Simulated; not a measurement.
# Ba3Cd2Sb4, HSE06: a self-consistent calculation at fixed positions

Program: an electronic-structure code (development build), plane waves with its own PAW datasets. The cell is strained, with displaced atoms. It was generated, and needn't be a real material.

## Input

Lengths are in Å, energies in eV and positions fractional. Keys for the starting density, mixing and convergence are left out.

```yaml
crystal:
  lattice:
    - [0.003433, 4.801406, -0.009411]
    - [8.836643, -2.394414, 0.068462]
    - [2.828295, 0.015801, -7.130403]
  atoms:
    - { symbol: Ba, position: [0.133998, 0.284486, 0.423571] }
    - { symbol: Ba, position: [0.868157, 0.717043, 0.596685] }
    - { symbol: Ba, position: [0.023333, 0.002323, 0.007313] }
    - { symbol: Cd, position: [0.341661, 0.669827, 0.975139] }
    - { symbol: Cd, position: [0.667108, 0.334823, 0.024184] }
    - { symbol: Sb, position: [0.21926, 0.414811, 0.809503] }
    - { symbol: Sb, position: [0.786444, 0.582768, 0.20147] }
    - { symbol: Sb, position: [0.511455, 0.004171, 0.694355] }
    - { symbol: Sb, position: [0.51732, 0.008135, 0.305818] }
kpoints:
  mp_grid: { grid: [3, 1, 2], shift: [0, 0, 0] }
magnetization:
  spin_polarized: false
scf:
  occupations: { method: fermi_dirac, width: 0.1483 }
hamiltonian:
  pseudopotentials: { kind: paw }
  xc: hse06
basis:
  ecutwfc: 420
```

## Result

The hybrid ran on the mesh above. Its free energy and density were then corrected to a 4×3×3 mesh, by adding the change that a PBE run showed between the two meshes.

- Free energy: -60342.2171 eV per cell, -6704.6908 eV per atom (its zero depends on the PAW datasets)
- Valence electrons: 130
- k-points at the start of the run: 4
- Spin: not polarised

Electrons near each atom are the smooth valence density's integral over a sphere (radii in Å: Ba 1.40, Cd 1.40, Sb 1.40). The spheres may overlap, only waves up to 11 Å⁻¹ are summed, and the values aren't ionic charges.

| Atom | Electrons |
|---|---|
| Ba 1 | 7.35 |
| Ba 2 | 7.34 |
| Ba 3 | 7.41 |
| Cd 4 | 18.72 |
| Cd 5 | 18.75 |
| Sb 6 | 13.22 |
| Sb 7 | 13.19 |
| Sb 8 | 13.16 |
| Sb 9 | 13.16 |

Long-wave Fourier components of the smooth valence density, as its integral over the cell times exp(-iG·r), in electrons:

| h k l | d, Å | Re | Im |
|---|---|---|---|
| 0 1 0 | 8.239 | -10.0 | -1.09 |
| 0 0 1 | 7.151 | 30.6 | 0.26 |
| 0 1 1 | 6.742 | -24.4 | 0.40 |
| 0 1 -1 | 4.633 | -23.5 | 0.42 |
| 1 -1 0 | 4.610 | -19.2 | 0.44 |
| 1 0 0 | 4.610 | -21.7 | 1.56 |
| 0 2 1 | 4.307 | -18.7 | 0.03 |
| 0 2 0 | 4.120 | 12.5 | -1.14 |
| 1 0 1 | 4.074 | 12.9 | -1.86 |
| 1 -1 -1 | 4.059 | 14.3 | -1.08 |
| 0 1 2 | 3.824 | -5.58 | -1.93 |
| 1 -1 1 | 3.713 | -24.0 | 0.02 |
| 1 0 -1 | 3.701 | -27.8 | -0.89 |
| 1 -2 0 | 3.615 | -9.47 | 0.27 |

This state isn't known to be the ground state.
